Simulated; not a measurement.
# Pt4Gd2Si2, PBE: a self-consistent calculation at fixed positions

Program: an electronic-structure code (development build), plane waves with its own PAW datasets. The cell is a known structure type with other elements put in, then strained and with its atoms displaced. It was generated, and needn't be a real material.

## Input

Lengths are in Å, energies in eV and positions fractional. Keys for the starting density, mixing and convergence are left out.

```yaml
crystal:
  lattice:
    - [2.140401, 3.755255, 0.026107]
    - [-2.184894, 3.780943, 0.023506]
    - [0.005204, 0.057306, 8.825003]
  atoms:
    - { symbol: Pt, position: [0.301577, 0.334854, 0.568792] }
    - { symbol: Pt, position: [0.584525, 0.668096, 0.07565] }
    - { symbol: Pt, position: [0.347108, 0.315808, 0.909913] }
    - { symbol: Pt, position: [0.600285, 0.657377, 0.404892] }
    - { symbol: Gd, position: [0.413964, 0.301675, 0.237331] }
    - { symbol: Gd, position: [0.59599, 0.730728, 0.745055] }
    - { symbol: Si, position: [0.023692, 0.979089, 0.016866] }
    - { symbol: Si, position: [0.925443, 0.060967, 0.481537] }
kpoints:
  mp_grid: { grid: [5, 5, 2], shift: [0.5, 0.0, 0.0] }
magnetization:
  spin_polarized: false
scf:
  occupations: { method: fermi_dirac }
  lower_state_search: "off"
hamiltonian:
  pseudopotentials: { kind: paw }
  xc: pbe
basis:
  ecutwfc: 420
```

## Result

- Free energy: -70019.1231 eV per cell, -8752.3904 eV per atom (its zero depends on the PAW datasets)
- Energy extrapolated to zero smearing: -70018.3051 eV per cell
- Valence electrons: 116
- k-points at the start of the run: 26
- Spin: not polarised

Electrons near each atom are the smooth valence density's integral over a sphere (radii in Å: Pt 1.40, Gd 1.40, Si 1.40). The spheres may overlap, only waves up to 11 Å⁻¹ are summed, and the values aren't ionic charges.

| Atom | Electrons |
|---|---|
| Pt 1 | 17.15 |
| Pt 2 | 17.41 |
| Pt 3 | 17.16 |
| Pt 4 | 17.24 |
| Gd 5 | 16.27 |
| Gd 6 | 16.03 |
| Si 7 | 3.75 |
| Si 8 | 3.59 |

Long-wave Fourier components of the smooth valence density, as its integral over the cell times exp(-iG·r), in electrons:

| h k l | d, Å | Re | Im |
|---|---|---|---|
| 0 0 1 | 8.824 | 0.79 | -1.82 |
| 0 0 2 | 4.412 | 5.66 | 0.72 |
| 0 1 0 | 3.770 | -27.4 | -0.88 |
| 1 1 0 | 3.768 | -20.9 | -3.74 |
| 1 0 0 | 3.732 | -50.7 | -7.53 |
| 1 1 1 | 3.482 | 2.18 | -9.01 |
| 0 1 1 | 3.474 | -0.23 | 3.98 |
| 0 1 -1 | 3.461 | 3.38 | -2.65 |
| 1 1 -1 | 3.449 | 2.22 | 10.4 |
| 1 0 1 | 3.447 | 0.52 | 5.06 |
| 1 0 -1 | 3.428 | -8.39 | -5.07 |
| 0 0 3 | 2.942 | -1.84 | -1.01 |
| 1 1 2 | 2.884 | 1.76 | -1.15 |
| 0 1 2 | 2.874 | -3.83 | -2.58 |

This state isn't known to be the ground state.
